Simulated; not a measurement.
# NaBr2Cl, a composed functional: a self-consistent calculation at fixed positions

Program: an electronic-structure code (development build), plane waves with its own PAW datasets. The system is an isolated atom, molecule or cluster in a periodic box.

## Input

Lengths are in Å, energies in eV and positions fractional. Keys for the starting density, mixing and convergence are left out.

```yaml
crystal:
  lattice:
    - [13.568782, 0.0, 0.0]
    - [0.0, 13.568782, 0.0]
    - [0.0, 0.0, 13.568782]
  atoms:
    - { symbol: Na, position: [0.5, 0.5, 0.5] }
    - { symbol: Br, position: [0.691521235, 0.5, 0.5] }
    - { symbol: Br, position: [0.404239382, 0.665862255, 0.5] }
    - { symbol: Cl, position: [0.404144278, 0.333973018, 0.5] }
kpoints:
  mp_grid: { grid: [1, 1, 1], shift: [0.0, 0.0, 0.0] }
magnetization:
  spin_polarized: false
scf:
  occupations: { method: fermi_dirac }
  lower_state_search: "off"
hamiltonian:
  pseudopotentials: { kind: paw }
  xc:
    exchange: { pbe: { weight: 1.0, kappa: 1.217, mu: 0.1475 } }
    correlation: lda
basis:
  ecutwfc: 420
```

## Result

- Free energy: -8144.9544 eV per cell, -2036.2386 eV per atom (its zero depends on the PAW datasets)
- Energy extrapolated to zero smearing: -8144.6754 eV per cell
- Valence electrons: 30
- k-points at the start of the run: 1
- Spin: not polarised

Electrons near each atom are the smooth valence density's integral over a sphere (radii in Å: Na 1.40, Br 1.40, Cl 1.28). The spheres may overlap, only waves up to 11 Å⁻¹ are summed, and the values aren't ionic charges.

| Atom | Electrons |
|---|---|
| Na 1 | 8.34 |
| Br 2 | 5.86 |
| Br 3 | 5.86 |
| Cl 4 | 5.99 |

Long-wave Fourier components of the smooth valence density, as its integral over the cell times exp(-iG·r), in electrons:

| h k l | d, Å | Re | Im |
|---|---|---|---|
| 0 0 1 | 13.569 | -29.0 | 0.00 |
| 0 1 0 | 13.569 | -22.1 | -0.13 |
| 1 0 0 | 13.569 | -22.2 | -1.43 |
| 0 1 1 | 9.595 | 21.4 | 0.18 |
| 0 1 -1 | 9.595 | 21.4 | 0.18 |
| 1 0 1 | 9.595 | 21.5 | 1.40 |
| 1 0 -1 | 9.595 | 21.5 | 1.40 |
| 1 1 0 | 9.595 | 16.0 | -2.15 |
| 1 -1 0 | 9.595 | 16.2 | -2.44 |
| 1 1 1 | 7.834 | -15.5 | 2.00 |
| 1 1 -1 | 7.834 | -15.5 | 2.00 |
| 1 -1 1 | 7.834 | -15.8 | 2.35 |
| 1 -1 -1 | 7.834 | -15.8 | 2.35 |
| 0 0 2 | 6.784 | 26.2 | 0.00 |

This state isn't known to be the ground state.
